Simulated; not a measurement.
# O4Cu2Cr2, r2SCAN with spin-orbit coupling: a self-consistent calculation at fixed positions

Program: an electronic-structure code (development build), plane waves with its own PAW datasets. The cell is a known structure type with other elements put in, then strained and with its atoms displaced. It was generated, and needn't be a real material.

## Input

Lengths are in Å, energies in eV and positions fractional. Keys for the starting density, mixing and convergence are left out.

```yaml
crystal:
  lattice:
    - [3.025147, 0.004895, 0.000476]
    - [-1.508335, 2.591537, 0.008382]
    - [0.001796, 0.037547, 11.296755]
  atoms:
    - { symbol: O, position: [0.336184, 0.660347, 0.084314] }
    - { symbol: O, position: [0.670945, 0.344718, 0.587302] }
    - { symbol: O, position: [0.319178, 0.667326, 0.413119] }
    - { symbol: O, position: [0.680504, 0.364826, 0.910686] }
    - { symbol: Cu, position: [0.3651, 0.655484, 0.248904], spin: 1, spin_axis: [0.00016, 0.00332, 0.99999] }
    - { symbol: Cu, position: [0.647909, 0.332996, 0.749337], spin: -1, spin_axis: [0.00016, 0.00332, 0.99999] }
    - { symbol: Cr, position: [0.015198, 0.029287, 0.995695], spin: 3, spin_axis: [0.00016, 0.00332, 0.99999] }
    - { symbol: Cr, position: [0.983404, 0.989067, 0.502859], spin: -3, spin_axis: [0.00016, 0.00332, 0.99999] }
kpoints:
  mp_grid: { grid: [7, 7, 2], shift: [0.0, 0.0, 0.0] }
magnetization:
  noncollinear: true
  spin_orbit: true
scf:
  occupations: { method: methfessel_paxton, width: 0.0329 }
hamiltonian:
  pseudopotentials: { kind: paw_fr }
  xc: r2scan
basis:
  ecutwfc: 500
```

## Result

- Free energy: -22300.2457 eV per cell, -2787.5307 eV per atom (its zero depends on the PAW datasets)
- Energy extrapolated to zero smearing: -22300.2457 eV per cell
- Valence electrons: 90
- k-points at the start of the run: 98
- Spin: spinor wavefunctions
- Total spin moment of the cell: about (0.0, 0.0, 0.0) μB

Electrons near each atom are the smooth valence density's integral over a sphere (radii in Å: O 0.95, Cu 1.40, Cr 1.40). The spheres may overlap, only waves up to 11 Å⁻¹ are summed, and the values aren't ionic charges. The spin moments are the program's own, under a smooth weight round each atom that overlaps its neighbours', so an atom can show some of a neighbour's spin and they needn't add up to the total.

| Atom | Electrons | Spin moment (x, y, z), μB |
|---|---|---|
| O 1 | 5.79 | 0.00, 0.00, 0.35 |
| O 2 | 5.82 | 0.00, 0.00, -0.38 |
| O 3 | 5.79 | 0.00, 0.00, -0.33 |
| O 4 | 5.82 | 0.00, 0.00, 0.37 |
| Cu 5 | 18.87 | 0.00, 0.00, 0.00 |
| Cu 6 | 19.04 | 0.00, 0.00, 0.00 |
| Cr 7 | 14.03 | 0.00, 0.01, 2.63 |
| Cr 8 | 14.00 | 0.00, -0.01, -2.63 |

Long-wave Fourier components of the smooth valence density, as the integral over the cell of the density times exp(-iG·r), in electrons:

| h k l | d, Å | Re | Im |
|---|---|---|---|
| 0 0 1 | 11.297 | 0.06 | 0.77 |
| 0 0 2 | 5.648 | -0.33 | -0.01 |
| 0 0 3 | 3.765 | -0.10 | 1.36 |
| 0 0 4 | 2.824 | 36.3 | 0.67 |
| 1 0 0 | 2.617 | -7.75 | 0.87 |
| 1 -1 0 | 2.610 | 0.38 | 1.33 |
| 0 1 0 | 2.594 | -6.77 | -0.94 |
| 1 0 1 | 2.551 | -28.3 | -0.32 |
| 1 0 -1 | 2.547 | 27.9 | -2.80 |
| 1 -1 -1 | 2.544 | -31.8 | 2.08 |
| 1 -1 1 | 2.541 | 33.0 | -0.48 |
| 0 1 1 | 2.532 | 28.8 | -1.00 |
| 0 1 -1 | 2.525 | -29.9 | -2.44 |
| 1 0 2 | 2.378 | 28.8 | 0.01 |

This state isn't known to be the ground state.
